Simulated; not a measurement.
# Rh4As3Sb, a composed functional: a self-consistent calculation at fixed positions

Program: an electronic-structure code (development build), plane waves with its own PAW datasets. The cell is a crystal's, with a point defect. It was generated, and needn't be a real material.

## Input

Lengths are in Å, energies in eV and positions fractional. Keys for the starting density, mixing and convergence are left out.

```yaml
crystal:
  lattice:
    - [5.510083, -0.024221, 0.018683]
    - [-0.015429, 3.781762, -0.116435]
    - [0.019947, -0.195142, 6.080861]
  atoms:
    - { symbol: Rh, position: [0.072126, 0.210735, 0.203305] }
    - { symbol: Rh, position: [0.452974, 0.69906, 0.710197] }
    - { symbol: Rh, position: [0.563906, 0.223997, 0.280346] }
    - { symbol: Rh, position: [0.952843, 0.733527, 0.792953] }
    - { symbol: As, position: [0.199928, 0.280861, 0.584871] }
    - { symbol: As, position: [0.292543, 0.752188, 0.073703] }
    - { symbol: Sb, position: [0.70917, 0.281568, 0.924859] }
    - { symbol: As, position: [0.763843, 0.743386, 0.429185] }
kpoints:
  mp_grid: { grid: [3, 5, 3], shift: [0.0, 0.0, 0.5] }
magnetization:
  spin_polarized: false
scf:
  occupations: { method: fermi_dirac }
  lower_state_search: "off"
hamiltonian:
  pseudopotentials: { kind: paw }
  xc:
    exchange: { pbe: { weight: 1.0, kappa: 0.93, mu: 0.2226 } }
    correlation: pbe
basis:
  ecutwfc: 420
```

## Result

- Free energy: -46696.6632 eV per cell, -5837.0829 eV per atom (its zero depends on the PAW datasets)
- Energy extrapolated to zero smearing: -46696.5937 eV per cell
- Valence electrons: 128
- k-points at the start of the run: 23
- Spin: not polarised

Electrons near each atom are the smooth valence density's integral over a sphere (radii in Å: Rh 1.40, As 1.40, Sb 1.40). The spheres may overlap, only waves up to 11 Å⁻¹ are summed, and the values aren't ionic charges.

| Atom | Electrons |
|---|---|
| Rh 1 | 16.59 |
| Rh 2 | 16.79 |
| Rh 3 | 16.73 |
| Rh 4 | 16.74 |
| As 5 | 14.48 |
| As 6 | 14.58 |
| Sb 7 | 13.70 |
| As 8 | 14.44 |

Long-wave Fourier components of the smooth valence density, as its integral over the cell times exp(-iG·r), in electrons:

| h k l | d, Å | Re | Im |
|---|---|---|---|
| 0 0 1 | 6.072 | 1.63 | 0.80 |
| 1 0 0 | 5.510 | -1.73 | -0.61 |
| 1 0 1 | 4.093 | 3.21 | -0.32 |
| 1 0 -1 | 4.068 | 2.37 | -4.43 |
| 0 1 0 | 3.776 | -4.73 | 1.21 |
| 0 1 -1 | 3.301 | 26.4 | 10.9 |
| 1 -1 0 | 3.127 | 4.64 | 1.55 |
| 0 1 1 | 3.120 | -22.0 | -10.7 |
| 1 1 0 | 3.103 | 0.97 | -2.00 |
| 0 0 2 | 3.036 | -15.3 | -3.42 |
| 1 -1 1 | 2.845 | -29.0 | -3.27 |
| 1 1 -1 | 2.818 | 30.4 | -1.99 |
| 2 0 0 | 2.755 | -2.74 | -7.07 |
| 1 -1 -1 | 2.719 | -25.4 | -7.29 |

This state isn't known to be the ground state.
